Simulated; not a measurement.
# Ho2N2, r2SCAN: a self-consistent calculation at fixed positions

Program: an electronic-structure code (development build), plane waves with its own PAW datasets. The cell is a known structure type with other elements put in, at an estimated volume. It was generated, and needn't be a real material.

## Input

Lengths are in Å, energies in eV and positions fractional. Keys for the starting density, mixing and convergence are left out.

```yaml
crystal:
  lattice:
    - [4.7464324, 2.3732162, 2.3732162]
    - [2.3732162, 4.7464324, 2.3732162]
    - [2.3732162, 2.3732162, 4.7464324]
  atoms:
    - { symbol: Ho, position: [0.0, 0.0, 0.0], spin: 4.0 }
    - { symbol: Ho, position: [0.5, 0.5, 0.5], spin: -4.0 }
    - { symbol: "N", position: [0.25, 0.25, 0.25] }
    - { symbol: "N", position: [0.75, 0.75, 0.75] }
kpoints:
  mp_grid: { grid: [6, 6, 6], shift: [0.0, 0.0, 0.0] }
magnetization:
  spin_polarized: true
scf:
  occupations: { method: gaussian, width: 0.0162 }
hamiltonian:
  pseudopotentials: { kind: paw }
  xc: r2scan
basis:
  ecutwfc: 500
```

## Result

- Free energy: -23441.2493 eV per cell, -5860.3123 eV per atom (its zero depends on the PAW datasets)
- Energy extrapolated to zero smearing: -23441.2493 eV per cell
- Valence electrons: 52
- k-points at the start of the run: 112 (the crystal's symmetry wasn't imposed)
- Spin: collinear
- Total spin moment of the cell: about 0.0 μB

Electrons near each atom are the smooth valence density's integral over a sphere (radii in Å: Ho 1.40, N 1.02). The spheres may overlap, only waves up to 11 Å⁻¹ are summed, and the values aren't ionic charges. The spin moments are the program's own, from other spheres that don't overlap.

| Atom | Electrons | Spin moment, μB |
|---|---|---|
| Ho 1 | 19.11 | 3.92 |
| Ho 2 | 19.11 | -3.92 |
| N 3 | 4.96 | 0.00 |
| N 4 | 4.96 | 0.00 |

Long-wave Fourier components of the smooth valence density, as its integral over the cell times exp(-iG·r), in electrons:

| h k l | d, Å | Re | Im |
|---|---|---|---|
| 2 2 2 | 2.740 | 18.7 | 0.00 |
| 0 1 1 | 2.740 | 18.7 | 0.00 |
| 1 0 1 | 2.740 | 18.7 | 0.00 |
| 1 1 0 | 2.740 | 18.7 | 0.00 |
| 1 1 2 | 2.373 | 27.9 | 0.00 |
| 2 1 1 | 2.373 | 27.9 | 0.00 |
| 1 2 1 | 2.373 | 27.9 | 0.00 |
| 1 0 -1 | 1.678 | 17.1 | 0.00 |
| 3 2 3 | 1.678 | 17.1 | 0.00 |
| 2 3 3 | 1.678 | 17.1 | 0.00 |
| 3 3 2 | 1.678 | 17.1 | 0.00 |
| 0 1 -1 | 1.678 | 17.1 | 0.00 |
| 1 -1 0 | 1.678 | 17.1 | 0.00 |
| 4 3 3 | 1.431 | 9.09 | 0.00 |

This state isn't known to be the ground state. An open f shell has many self-consistent states, and a run often ends in a higher one.
